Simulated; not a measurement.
# Sr4Si4N8, a composed functional: a self-consistent calculation at fixed positions

Program: an electronic-structure code (development build), plane waves with its own PAW datasets. The cell is a known structure type with other elements put in, at an estimated volume. It was generated, and needn't be a real material.

## Input

Lengths are in Å, energies in eV and positions fractional. Keys for the starting density, mixing and convergence are left out.

```yaml
crystal:
  lattice:
    - [5.402844, 0.0, 0.0]
    - [2.701422, -5.475771, 0.0]
    - [0.0, 0.0, -7.312049]
  atoms:
    - { symbol: Sr, position: [0.33556, 0.32888, 0.93477] }
    - { symbol: Sr, position: [0.16444, 0.67112, 0.43477] }
    - { symbol: Sr, position: [0.66444, 0.67112, 0.06523] }
    - { symbol: Sr, position: [0.83556, 0.32888, 0.56523] }
    - { symbol: Si, position: [0.04941, 0.90118, 0.85955] }
    - { symbol: Si, position: [0.45059, 0.09882, 0.35955] }
    - { symbol: Si, position: [0.95059, 0.09882, 0.14045] }
    - { symbol: Si, position: [0.54941, 0.90118, 0.64045] }
    - { symbol: "N", position: [0.3981, 0.2038, 0.5808] }
    - { symbol: "N", position: [0.1019, 0.7962, 0.0808] }
    - { symbol: "N", position: [0.6019, 0.7962, 0.4192] }
    - { symbol: "N", position: [0.8981, 0.2038, 0.9192] }
    - { symbol: "N", position: [0.34777, 0.80446, 0.75] }
    - { symbol: "N", position: [0.15223, 0.19554, 0.25] }
    - { symbol: "N", position: [0.65223, 0.19554, 0.25] }
    - { symbol: "N", position: [0.84777, 0.80446, 0.75] }
kpoints:
  mp_grid: { grid: [4, 4, 3], shift: [0.0, 0.0, 0.5] }
magnetization:
  spin_polarized: false
scf:
  occupations: { method: gaussian, width: 0.2032 }
  lower_state_search: "off"
hamiltonian:
  pseudopotentials: { kind: paw }
  xc: { exchange: r2scan, correlation: pbesol }
basis:
  ecutwfc: 500
```

## Result

- Free energy: -19923.4010 eV per cell, -1245.2126 eV per atom (its zero depends on the PAW datasets)
- Energy extrapolated to zero smearing: -19923.4010 eV per cell
- Valence electrons: 96
- k-points at the start of the run: 14
- Spin: not polarised

Electrons near each atom are the smooth valence density's integral over a sphere (radii in Å: Sr 1.40, Si 1.40, N 1.02). The spheres may overlap, only waves up to 11 Å⁻¹ are summed, and the values aren't ionic charges.

| Atom | Electrons |
|---|---|
| Sr 1 | 8.05 |
| Sr 2 | 8.05 |
| Sr 3 | 8.05 |
| Sr 4 | 8.05 |
| Si 5 | 6.55 |
| Si 6 | 6.55 |
| Si 7 | 6.55 |
| Si 8 | 6.55 |
| N 9 | 5.27 |
| N 10 | 5.27 |
| N 11 | 5.27 |
| N 12 | 5.27 |
| N 13 | 5.32 |
| N 14 | 5.32 |
| N 15 | 5.32 |
| N 16 | 5.32 |

Long-wave Fourier components of the smooth valence density, as the integral over the cell of the density times exp(-iG·r), in electrons:

| h k l | d, Å | Re | Im |
|---|---|---|---|
| 0 1 0 | 5.476 | 5.68 | 0.00 |
| 0 1 1 | 4.383 | -2.82 | 0.00 |
| 0 1 -1 | 4.383 | 2.82 | 0.00 |
| 1 0 1 | 4.039 | 4.94 | 0.00 |
| 1 0 -1 | 4.039 | 4.94 | 0.00 |
| 1 1 1 | 4.039 | 4.94 | 0.00 |
| 1 1 -1 | 4.039 | 4.94 | 0.00 |
| 0 0 2 | 3.656 | 6.44 | 0.00 |
| 0 1 2 | 3.041 | -9.46 | 0.00 |
| 0 1 -2 | 3.041 | -9.46 | 0.00 |
| 1 0 2 | 2.918 | 4.91 | 0.00 |
| 1 0 -2 | 2.918 | -4.91 | 0.00 |
| 1 1 2 | 2.918 | -4.91 | 0.00 |
| 1 1 -2 | 2.918 | 4.91 | 0.00 |

This state isn't known to be the ground state.
